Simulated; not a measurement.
# Cl12S4Pt2, a composed functional: a self-consistent calculation at fixed positions

Program: an electronic-structure code (development build), plane waves with its own PAW datasets. The cell is disordered. It was generated, and needn't be a real material.

## Input

Lengths are in Å, energies in eV and positions fractional. Keys for the starting density, mixing and convergence are left out.

```yaml
crystal:
  lattice:
    - [7.737223, -2.184541, -0.004529]
    - [-1.483825, 8.292608, 0.919115]
    - [-0.844367, 0.587085, 8.149937]
  atoms:
    - { symbol: Cl, position: [0.332646, 0.808463, 0.314539] }
    - { symbol: Cl, position: [0.538694, 0.384716, 0.221232] }
    - { symbol: Cl, position: [0.068668, 0.381071, 0.170929] }
    - { symbol: Cl, position: [0.928554, 0.603218, 0.317003] }
    - { symbol: Cl, position: [0.813127, 0.440704, 0.696937] }
    - { symbol: Cl, position: [0.428236, 0.32328, 0.567529] }
    - { symbol: Cl, position: [0.284546, 0.342493, 0.878767] }
    - { symbol: Cl, position: [0.421131, 0.965544, 0.623066] }
    - { symbol: S, position: [0.640502, 0.696875, 0.394456] }
    - { symbol: S, position: [0.801843, 0.021573, 0.886478] }
    - { symbol: S, position: [0.564587, 0.189107, 0.967808] }
    - { symbol: S, position: [0.097714, 0.391822, 0.540713] }
    - { symbol: Pt, position: [0.100095, 0.758873, 0.95613] }
    - { symbol: Pt, position: [0.001753, 0.973094, 0.576711] }
    - { symbol: Cl, position: [0.721486, 0.08395, 0.305252] }
    - { symbol: Cl, position: [0.158147, 0.059097, 0.208495] }
    - { symbol: Cl, position: [0.468161, 0.696955, 0.058772] }
    - { symbol: Cl, position: [0.569999, 0.694545, 0.734058] }
kpoints:
  mp_grid: { grid: [3, 3, 3], shift: [0.5, 0.0, 0.0] }
magnetization:
  spin_polarized: false
scf:
  occupations: { method: fermi_dirac }
  lower_state_search: "off"
hamiltonian:
  pseudopotentials: { kind: paw }
  xc: { exchange: { rpw86: 0.38, b88: 0.62 }, correlation: pbe }
basis:
  ecutwfc: 420
```

## Result

- Free energy: -41826.8496 eV per cell, -2323.7139 eV per atom (its zero depends on the PAW datasets)
- Energy extrapolated to zero smearing: -41826.2839 eV per cell
- Valence electrons: 144
- k-points at the start of the run: 14
- Spin: not polarised

Electrons near each atom are the smooth valence density's integral over a sphere (radii in Å: Cl 1.28, S 1.32, Pt 1.40). The spheres may overlap, only waves up to 11 Å⁻¹ are summed, and the values aren't ionic charges.

| Atom | Electrons |
|---|---|
| Cl 1 | 5.90 |
| Cl 2 | 5.91 |
| Cl 3 | 5.91 |
| Cl 4 | 5.92 |
| Cl 5 | 5.93 |
| Cl 6 | 5.90 |
| Cl 7 | 5.91 |
| Cl 8 | 5.92 |
| S 9 | 4.63 |
| S 10 | 4.65 |
| S 11 | 4.62 |
| S 12 | 4.62 |
| Pt 13 | 16.29 |
| Pt 14 | 16.29 |
| Cl 15 | 5.91 |
| Cl 16 | 5.92 |
| Cl 17 | 5.92 |
| Cl 18 | 5.91 |

Long-wave Fourier components of the smooth valence density, as its integral over the cell times exp(-iG·r), in electrons:

| h k l | d, Å | Re | Im |
|---|---|---|---|
| 0 0 1 | 8.050 | -2.77 | 0.70 |
| 0 1 0 | 7.533 | 7.60 | 11.0 |
| 1 0 0 | 7.236 | 10.1 | -9.35 |
| 1 -1 0 | 6.864 | 6.63 | -8.53 |
| 0 1 1 | 6.003 | -10.1 | 12.5 |
| 1 -1 -1 | 5.771 | -17.8 | -10.8 |
| 1 0 -1 | 5.487 | -1.04 | -12.0 |
| 1 0 1 | 5.282 | -3.51 | -6.93 |
| 0 1 -1 | 5.106 | -6.98 | 1.83 |
| 1 -1 1 | 4.807 | -12.1 | 6.06 |
| 1 1 0 | 4.376 | 13.9 | 5.43 |
| 1 -2 0 | 4.131 | 1.30 | 8.04 |
| 0 0 2 | 4.025 | 4.24 | -5.90 |
| 1 -2 -1 | 4.013 | -19.2 | 2.06 |

This state isn't known to be the ground state.
